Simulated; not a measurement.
# O2Hg4, a composed functional: a self-consistent calculation at fixed positions

Program: an electronic-structure code (development build), plane waves with its own PAW datasets. The cell is a crystal's, with a point defect. It was generated, and needn't be a real material.

## Input

Lengths are in Å, energies in eV and positions fractional. Keys for the starting density, mixing and convergence are left out.

```yaml
crystal:
  lattice:
    - [1.662956, 2.854669, 0.023045]
    - [-1.664983, 2.85584, 0.046695]
    - [-0.084165, -1.759057, 11.968236]
  atoms:
    - { symbol: O, position: [0.286269, 0.337037, 0.846573] }
    - { symbol: Hg, position: [0.758429, 0.671483, 0.152698] }
    - { symbol: Hg, position: [0.219964, 0.119971, 0.37406] }
    - { symbol: Hg, position: [0.826921, 0.930563, 0.607818] }
    - { symbol: Hg, position: [0.40028, 0.363283, 0.250404] }
    - { symbol: O, position: [0.513986, 0.56066, 0.744912] }
kpoints:
  mp_grid: { grid: [6, 6, 2], shift: [0.0, 0.5, 0.5] }
magnetization:
  spin_polarized: false
scf:
  occupations: { method: cold, width: 0.1094 }
  lower_state_search: "off"
hamiltonian:
  pseudopotentials: { kind: paw }
  xc: { exchange: r2scan, correlation: pbesol }
basis:
  ecutwfc: 500
```

## Result

- Free energy: -56485.3349 eV per cell, -9414.2225 eV per atom (its zero depends on the PAW datasets)
- Energy extrapolated to zero smearing: -56485.3347 eV per cell
- Valence electrons: 92
- k-points at the start of the run: 36
- Spin: not polarised

Electrons near each atom are the smooth valence density's integral over a sphere (radii in Å: O 0.95, Hg 1.40). The spheres may overlap, only waves up to 11 Å⁻¹ are summed, and the values aren't ionic charges.

| Atom | Electrons |
|---|---|
| O 1 | 5.15 |
| Hg 2 | 19.69 |
| Hg 3 | 19.50 |
| Hg 4 | 18.42 |
| Hg 5 | 20.67 |
| O 6 | 5.28 |

Long-wave Fourier components of the smooth valence density, as its integral over the cell times exp(-iG·r), in electrons:

| h k l | d, Å | Re | Im |
|---|---|---|---|
| 0 0 1 | 11.988 | -14.4 | -25.9 |
| 0 0 2 | 5.994 | -27.4 | -10.9 |
| 0 0 3 | 3.996 | -1.44 | 10.6 |
| 0 0 4 | 2.997 | -19.9 | 0.07 |
| 0 1 0 | 2.872 | 0.15 | -3.63 |
| 1 0 0 | 2.865 | -6.33 | 0.12 |
| 1 1 -1 | 2.840 | 3.45 | -17.4 |
| 1 0 -1 | 2.838 | 3.42 | -1.63 |
| 1 1 0 | 2.830 | -14.8 | 9.72 |
| 0 1 -1 | 2.829 | -10.7 | -1.63 |
| 0 1 1 | 2.759 | -26.2 | 12.8 |
| 1 0 1 | 2.738 | -14.7 | 10.3 |
| 1 1 -2 | 2.702 | -13.1 | -6.22 |
| 1 1 1 | 2.676 | -10.6 | 10.0 |

This state isn't known to be the ground state.
